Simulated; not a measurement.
# Fe, a composed functional: a self-consistent calculation at fixed positions

Program: an electronic-structure code (development build), plane waves with its own PAW datasets. The system is an isolated atom, molecule or cluster in a periodic box.

## Input

Lengths are in Å, energies in eV and positions fractional. Keys for the starting density, mixing and convergence are left out.

```yaml
crystal:
  lattice:
    - [9.713475, 0.0, 0.0]
    - [0.0, 10.207392, 0.0]
    - [0.0, 0.0, 9.401213]
  atoms:
    - { symbol: Fe, position: [0.404866, 0.480713, 0.927965] }
kpoints:
  mp_grid: { grid: [1, 1, 1], shift: [0.0, 0.0, 0.0] }
magnetization:
  spin_polarized: false
scf:
  occupations: { method: fermi_dirac, width: 0.1414 }
  lower_state_search: "off"
hamiltonian:
  pseudopotentials: { kind: paw }
  xc: { exchange: { pbe: 0.55, b88: 0.45 }, correlation: pbe }
basis:
  ecutwfc: 420
```

## Result

- Free energy: -4476.6199 eV per cell, -4476.6199 eV per atom (its zero depends on the PAW datasets)
- Energy extrapolated to zero smearing: -4476.0811 eV per cell
- Valence electrons: 16
- k-points at the start of the run: 1
- Spin: not polarised

Electrons near each atom are the smooth valence density's integral over a sphere (radii in Å: Fe 1.40). The spheres may overlap, only waves up to 11 Å⁻¹ are summed, and the values aren't ionic charges.

| Atom | Electrons |
|---|---|
| Fe 1 | 14.79 |

Long-wave Fourier components of the smooth valence density, as its integral over the cell times exp(-iG·r), in electrons:

| h k l | d, Å | Re | Im |
|---|---|---|---|
| 0 1 0 | 10.207 | -15.3 | -1.86 |
| 1 0 0 | 9.713 | -12.7 | -8.63 |
| 0 0 1 | 9.401 | 13.8 | 6.69 |
| 1 1 0 | 7.037 | 11.1 | 9.75 |
| 1 -1 0 | 7.037 | 13.2 | 6.79 |
| 0 1 1 | 6.915 | -12.4 | -8.01 |
| 0 1 -1 | 6.915 | -14.0 | 4.81 |
| 1 0 1 | 6.755 | -7.32 | -12.8 |
| 1 0 -1 | 6.755 | -14.6 | -2.13 |
| 1 1 1 | 5.633 | 5.53 | 13.1 |
| 1 1 -1 | 5.633 | 13.7 | 3.75 |
| 1 -1 1 | 5.633 | 8.52 | 11.4 |
| 1 -1 -1 | 5.633 | 14.2 | 0.34 |
| 0 2 0 | 5.104 | 13.5 | 3.34 |

This state isn't known to be the ground state.
